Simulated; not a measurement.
# GdCuGa3, a composed functional: a self-consistent calculation at fixed positions

Program: an electronic-structure code (development build), plane waves with its own PAW datasets. The cell is strained, with displaced atoms. It was generated, and needn't be a real material.

## Input

Lengths are in Å, energies in eV and positions fractional. Keys for the starting density, mixing and convergence are left out.

```yaml
crystal:
  lattice:
    - [-0.001743, 4.176315, -0.002545]
    - [4.163211, -0.001743, 0.000486]
    - [2.080113, 2.090541, -5.339913]
  atoms:
    - { symbol: Gd, position: [0.144717, 0.160254, 0.676422] }
    - { symbol: Cu, position: [0.540179, 0.470498, 0.92526] }
    - { symbol: Ga, position: [0.772572, 0.308593, 0.312334] }
    - { symbol: Ga, position: [0.328898, 0.79364, 0.261816] }
    - { symbol: Ga, position: [0.790926, 0.747854, 0.543328] }
kpoints:
  mp_grid: { grid: [5, 5, 4], shift: [0.0, 0.0, 0.5] }
magnetization:
  spin_polarized: false
scf:
  occupations: { method: fermi_dirac, width: 0.0593 }
  lower_state_search: "off"
hamiltonian:
  pseudopotentials: { kind: paw }
  xc:
    exchange: { pbe: { weight: 1.0, kappa: 1.129, mu: 0.117 } }
    correlation: { pbe: { weight: 1.0, beta: 0.0628 } }
basis:
  ecutwfc: 420
```

## Result

- Free energy: -26995.4987 eV per cell, -5399.0997 eV per atom (its zero depends on the PAW datasets)
- Energy extrapolated to zero smearing: -26995.2770 eV per cell
- Valence electrons: 76
- k-points at the start of the run: 50
- Spin: not polarised

Electrons near each atom are the smooth valence density's integral over a sphere (radii in Å: Gd 1.40, Cu 1.40, Ga 1.40). The spheres may overlap, only waves up to 11 Å⁻¹ are summed, and the values aren't ionic charges.

| Atom | Electrons |
|---|---|
| Gd 1 | 15.95 |
| Cu 2 | 18.67 |
| Ga 3 | 12.22 |
| Ga 4 | 12.13 |
| Ga 5 | 12.78 |

Long-wave Fourier components of the smooth valence density, as its integral over the cell times exp(-iG·r), in electrons:

| h k l | d, Å | Re | Im |
|---|---|---|---|
| 0 0 1 | 5.339 | -7.32 | 2.31 |
| 1 0 1 | 3.891 | -15.3 | -0.56 |
| 1 0 0 | 3.888 | -8.61 | 5.10 |
| 0 1 0 | 3.879 | -10.1 | -3.10 |
| 0 1 1 | 3.878 | -6.61 | -5.32 |
| 1 -1 0 | 2.950 | 14.5 | -7.57 |
| 1 1 1 | 2.947 | 17.6 | -9.21 |
| 1 0 2 | 2.711 | -15.8 | -1.37 |
| 1 0 -1 | 2.707 | -20.0 | -6.83 |
| 0 1 -1 | 2.706 | -20.2 | -3.28 |
| 0 1 2 | 2.705 | -6.80 | -8.70 |
| 0 0 2 | 2.669 | -4.63 | 6.39 |
| 1 -1 1 | 2.583 | 5.29 | 28.5 |
| 1 1 2 | 2.581 | -9.52 | 38.4 |

This state isn't known to be the ground state.
